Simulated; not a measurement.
# LuB2Co2Ru, r2SCAN: a self-consistent calculation at fixed positions

Program: an electronic-structure code (development build), plane waves with its own PAW datasets. The cell is a crystal's, with a point defect. It was generated, and needn't be a real material.

## Input

Lengths are in Å, energies in eV and positions fractional. Keys for the starting density, mixing and convergence are left out.

```yaml
crystal:
  lattice:
    - [5.01514, -0.003168, -0.022318]
    - [-2.510314, 4.281746, 0.060083]
    - [-0.013659, 0.034575, 2.960733]
  atoms:
    - { symbol: Lu, position: [0.990046, 0.000626, 0.96538] }
    - { symbol: B, position: [0.331494, 0.656031, 0.03481] }
    - { symbol: B, position: [0.671097, 0.321443, 0.966974] }
    - { symbol: Co, position: [0.5115, 0.044643, 0.50274] }
    - { symbol: Co, position: [0.49782, 0.519641, 0.524968] }
    - { symbol: Ru, position: [0.014935, 0.518931, 0.489312] }
kpoints:
  mp_grid: { grid: [4, 4, 6], shift: [0.0, 0.5, 0.0] }
magnetization:
  spin_polarized: false
scf:
  occupations: { method: fermi_dirac, width: 0.0239 }
  lower_state_search: "off"
hamiltonian:
  pseudopotentials: { kind: paw }
  xc: r2scan
basis:
  ecutwfc: 500
```

## Result

- Free energy: -31212.2865 eV per cell, -5202.0478 eV per atom (its zero depends on the PAW datasets)
- Energy extrapolated to zero smearing: -31212.2822 eV per cell
- Valence electrons: 81
- k-points at the start of the run: 48
- Spin: not polarised

Electrons near each atom are the smooth valence density's integral over a sphere (radii in Å: Lu 1.40, B 1.15, Co 1.39, Ru 1.40). The spheres may overlap, only waves up to 11 Å⁻¹ are summed, and the values aren't ionic charges.

| Atom | Electrons |
|---|---|
| Lu 1 | 23.14 |
| B 2 | 3.47 |
| B 3 | 3.50 |
| Co 4 | 17.72 |
| Co 5 | 17.63 |
| Ru 6 | 16.15 |

Long-wave Fourier components of the smooth valence density, as its integral over the cell times exp(-iG·r), in electrons:

| h k l | d, Å | Re | Im |
|---|---|---|---|
| 1 -1 0 | 4.329 | 6.01 | 0.20 |
| 1 0 0 | 4.325 | 1.60 | 0.99 |
| 0 1 0 | 4.279 | 5.59 | -1.01 |
| 0 0 1 | 2.960 | -15.2 | 5.23 |
| 2 -1 0 | 2.507 | 9.08 | 2.14 |
| 1 -2 0 | 2.481 | 3.81 | -6.47 |
| 1 1 0 | 2.478 | 9.88 | 5.46 |
| 1 -1 -1 | 2.466 | 21.6 | -3.27 |
| 0 1 1 | 2.461 | 22.1 | 2.96 |
| 1 0 1 | 2.447 | 27.6 | 1.75 |
| 1 0 -1 | 2.438 | 28.8 | 0.24 |
| 1 -1 1 | 2.422 | 21.1 | 7.28 |
| 0 1 -1 | 2.409 | 21.1 | -1.51 |
| 2 -2 0 | 2.164 | 38.4 | 9.17 |

This state isn't known to be the ground state.
